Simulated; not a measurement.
# Mg3Ga3Tm3, PBE: a self-consistent calculation at fixed positions

Program: an electronic-structure code (development build), plane waves with its own PAW datasets. The cell is a crystal's, with a point defect. It was generated, and needn't be a real material.

## Input

Lengths are in Å, energies in eV and positions fractional. Keys for the starting density, mixing and convergence are left out.

```yaml
crystal:
  lattice:
    - [3.59078, 6.224053, -0.094688]
    - [-3.632955, 6.248403, 0.074337]
    - [-0.103015, -0.007161, 4.300879]
  atoms:
    - { symbol: Mg, position: [0.232469, 0.754872, 0.489837] }
    - { symbol: Ga, position: [0.759996, 0.002764, 0.503243] }
    - { symbol: Mg, position: [0.00396, 0.24195, 0.511823] }
    - { symbol: Tm, position: [0.576645, 0.421163, 0.99455] }
    - { symbol: Tm, position: [0.425931, 0.994185, 0.011223] }
    - { symbol: Tm, position: [0.009059, 0.566456, 0.999536] }
    - { symbol: Ga, position: [0.674734, 0.651943, 0.496796] }
    - { symbol: Ga, position: [0.33266, 0.332054, 0.484857] }
    - { symbol: Mg, position: [0.006108, 0.994744, 0.982714] }
kpoints:
  mp_grid: { grid: [3, 3, 4], shift: [0.0, 0.5, 0.0] }
magnetization:
  spin_polarized: false
scf:
  occupations: { method: fermi_dirac }
  lower_state_search: "off"
hamiltonian:
  pseudopotentials: { kind: paw }
  xc: pbe
basis:
  ecutwfc: 420
```

## Result

- Free energy: -55857.2865 eV per cell, -6206.3652 eV per atom (its zero depends on the PAW datasets)
- Energy extrapolated to zero smearing: -55856.7021 eV per cell
- Valence electrons: 138
- k-points at the start of the run: 19
- Spin: not polarised

Electrons near each atom are the smooth valence density's integral over a sphere (radii in Å: Mg 1.40, Ga 1.40, Tm 1.40). The spheres may overlap, only waves up to 11 Å⁻¹ are summed, and the values aren't ionic charges.

| Atom | Electrons |
|---|---|
| Mg 1 | 9.06 |
| Ga 2 | 11.97 |
| Mg 3 | 9.10 |
| Tm 4 | 20.88 |
| Tm 5 | 20.88 |
| Tm 6 | 20.89 |
| Ga 7 | 12.08 |
| Ga 8 | 12.14 |
| Mg 9 | 9.21 |

Long-wave Fourier components of the smooth valence density, as the integral over the cell of the density times exp(-iG·r), in electrons:

| h k l | d, Å | Re | Im |
|---|---|---|---|
| 0 1 0 | 6.266 | -7.56 | -1.23 |
| 1 1 0 | 6.236 | -8.16 | 2.87 |
| 1 0 0 | 6.228 | -7.63 | 1.60 |
| 0 0 1 | 4.297 | 15.6 | -0.67 |
| 1 2 0 | 3.613 | 1.49 | -12.0 |
| 0 1 1 | 3.611 | -5.42 | 0.20 |
| 1 0 -1 | 3.610 | -3.37 | -6.01 |
| 1 -1 0 | 3.609 | -1.20 | -13.1 |
| 2 1 0 | 3.592 | -1.24 | 16.7 |
| 1 1 -1 | 3.544 | -4.94 | -5.36 |
| 1 1 1 | 3.533 | -4.05 | -0.22 |
| 0 1 -1 | 3.481 | -6.65 | 0.47 |
| 1 0 1 | 3.469 | -7.51 | -0.84 |
| 0 2 0 | 3.133 | 30.0 | 1.79 |

This state isn't known to be the ground state. Spin polarisation was switched off, and a magnetic state may lie much lower.
